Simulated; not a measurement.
# Ir4Ce2Sn4, r2SCAN: a self-consistent calculation at fixed positions

Program: an electronic-structure code (development build), plane waves with its own PAW datasets. The cell is strained, with displaced atoms. It was generated, and needn't be a real material.

## Input

Lengths are in Å, energies in eV and positions fractional. Keys for the starting density, mixing and convergence are left out.

```yaml
crystal:
  lattice:
    - [4.465292, -0.003408, 0.0312]
    - [-0.003408, 4.387219, 0.01916]
    - [0.069655, 0.042774, 9.854986]
  atoms:
    - { symbol: Ir, position: [0.006067, 0.51547, 0.648335] }
    - { symbol: Ir, position: [0.513285, 0.019369, 0.350639] }
    - { symbol: Ce, position: [0.002519, 0.485689, 0.235946] }
    - { symbol: Ce, position: [0.514208, 0.990253, 0.761712] }
    - { symbol: Sn, position: [0.992135, 0.005222, 0.496646] }
    - { symbol: Sn, position: [0.488253, 0.492795, 0.501321] }
    - { symbol: Ir, position: [0.98999, 0.016538, 0.001722] }
    - { symbol: Ir, position: [0.467817, 0.499711, 0.993701] }
    - { symbol: Sn, position: [0.979508, 0.49297, 0.897279] }
    - { symbol: Sn, position: [0.488051, 0.984093, 0.098827] }
kpoints:
  mp_grid: { grid: [4, 4, 2], shift: [0.0, 0.0, 0.5] }
magnetization:
  spin_polarized: false
scf:
  occupations: { method: fermi_dirac, width: 0.048 }
  lower_state_search: standard
hamiltonian:
  pseudopotentials: { kind: paw }
  xc: r2scan
basis:
  ecutwfc: 500
```

## Result

- Free energy: -85131.0079 eV per cell, -8513.1008 eV per atom (its zero depends on the PAW datasets)
- Energy extrapolated to zero smearing: -85130.9515 eV per cell
- Valence electrons: 148
- k-points at the start of the run: 16
- Spin: not polarised

Electrons near each atom are the smooth valence density's integral over a sphere (radii in Å: Ir 1.40, Ce 1.40, Sn 1.40). The spheres may overlap, only waves up to 11 Å⁻¹ are summed, and the values aren't ionic charges.

| Atom | Electrons |
|---|---|
| Ir 1 | 16.28 |
| Ir 2 | 16.28 |
| Ce 3 | 9.29 |
| Ce 4 | 9.29 |
| Sn 5 | 12.56 |
| Sn 6 | 12.57 |
| Ir 7 | 16.60 |
| Ir 8 | 16.59 |
| Sn 9 | 13.23 |
| Sn 10 | 13.17 |

Long-wave Fourier components of the smooth valence density, as its integral over the cell times exp(-iG·r), in electrons:

| h k l | d, Å | Re | Im |
|---|---|---|---|
| 0 0 1 | 9.854 | 9.73 | 0.51 |
| 0 0 2 | 4.927 | 32.3 | 0.95 |
| 1 0 0 | 4.465 | 0.27 | -0.37 |
| 0 1 0 | 4.387 | -0.12 | -2.17 |
| 1 0 1 | 4.089 | -0.53 | 16.5 |
| 1 0 -1 | 4.046 | 0.63 | -19.2 |
| 0 1 1 | 4.021 | -2.40 | -19.6 |
| 0 1 -1 | 3.995 | 2.46 | 19.7 |
| 1 0 2 | 3.332 | -3.01 | -8.71 |
| 0 1 2 | 3.291 | 3.57 | 3.70 |
| 1 0 -2 | 3.286 | 2.87 | 4.24 |
| 0 0 3 | 3.285 | 16.6 | 0.53 |
| 0 1 -2 | 3.262 | -3.13 | -6.48 |
| 1 -1 0 | 3.132 | -9.76 | 4.55 |

This state isn't known to be the ground state.
